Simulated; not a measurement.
# Se4Pt, a composed functional: a self-consistent calculation at fixed positions

Program: an electronic-structure code (development build), plane waves with its own PAW datasets. The cell is a crystal's, with a point defect. It was generated, and needn't be a real material.

## Input

Lengths are in Å, energies in eV and positions fractional. Keys for the starting density, mixing and convergence are left out.

```yaml
crystal:
  lattice:
    - [3.706226, -0.045198, -4.91595]
    - [-1.867821, 3.203294, 0.018104]
    - [3.598289, -0.051085, 4.835978]
  atoms:
    - { symbol: Se, position: [0.039594, 0.664723, 0.290172] }
    - { symbol: Se, position: [0.530033, 0.663207, 0.783654] }
    - { symbol: Se, position: [0.473503, 0.334979, 0.21319] }
    - { symbol: Se, position: [0.942026, 0.313343, 0.695621] }
    - { symbol: Pt, position: [0.000543, 0.002002, 0.000186] }
kpoints:
  mp_grid: { grid: [4, 6, 4], shift: [0.0, 0.0, 0.5] }
magnetization:
  spin_polarized: false
scf:
  occupations: { method: gaussian, width: 0.0122 }
  lower_state_search: "off"
hamiltonian:
  pseudopotentials: { kind: paw }
  xc: { exchange: { slater: 0.34, rpw86: 0.66 }, correlation: pbe }
basis:
  ecutwfc: 420
```

## Result

- Free energy: -34244.7503 eV per cell, -6848.9501 eV per atom (its zero depends on the PAW datasets)
- Energy extrapolated to zero smearing: -34244.7501 eV per cell
- Valence electrons: 82
- k-points at the start of the run: 48
- Spin: not polarised

Electrons near each atom are the smooth valence density's integral over a sphere (radii in Å: Se 1.40, Pt 1.40). The spheres may overlap, only waves up to 11 Å⁻¹ are summed, and the values aren't ionic charges.

| Atom | Electrons |
|---|---|
| Se 1 | 15.02 |
| Se 2 | 14.71 |
| Se 3 | 14.70 |
| Se 4 | 14.98 |
| Pt 5 | 17.25 |

Long-wave Fourier components of the smooth valence density, as its integral over the cell times exp(-iG·r), in electrons:

| h k l | d, Å | Re | Im |
|---|---|---|---|
| 1 0 0 | 5.316 | 14.1 | 1.77 |
| 0 0 1 | 5.222 | 13.0 | -0.32 |
| 1 0 -1 | 4.875 | 13.6 | -0.01 |
| 1 -1 0 | 3.477 | 11.1 | 0.04 |
| 0 1 -1 | 3.454 | 12.0 | -0.62 |
| 1 -1 1 | 3.202 | -12.6 | -0.17 |
| 0 1 0 | 3.178 | -10.2 | -0.90 |
| 1 0 1 | 3.130 | -9.85 | -1.32 |
| 2 0 -1 | 2.908 | 14.2 | 0.51 |
| 1 0 -2 | 2.862 | 10.3 | 0.00 |
| 2 -1 0 | 2.700 | -23.7 | -0.33 |
| 1 1 -1 | 2.664 | -24.9 | -1.36 |
| 1 -1 -1 | 2.660 | 44.6 | -1.34 |
| 2 0 0 | 2.658 | 44.3 | 1.38 |

This state isn't known to be the ground state.
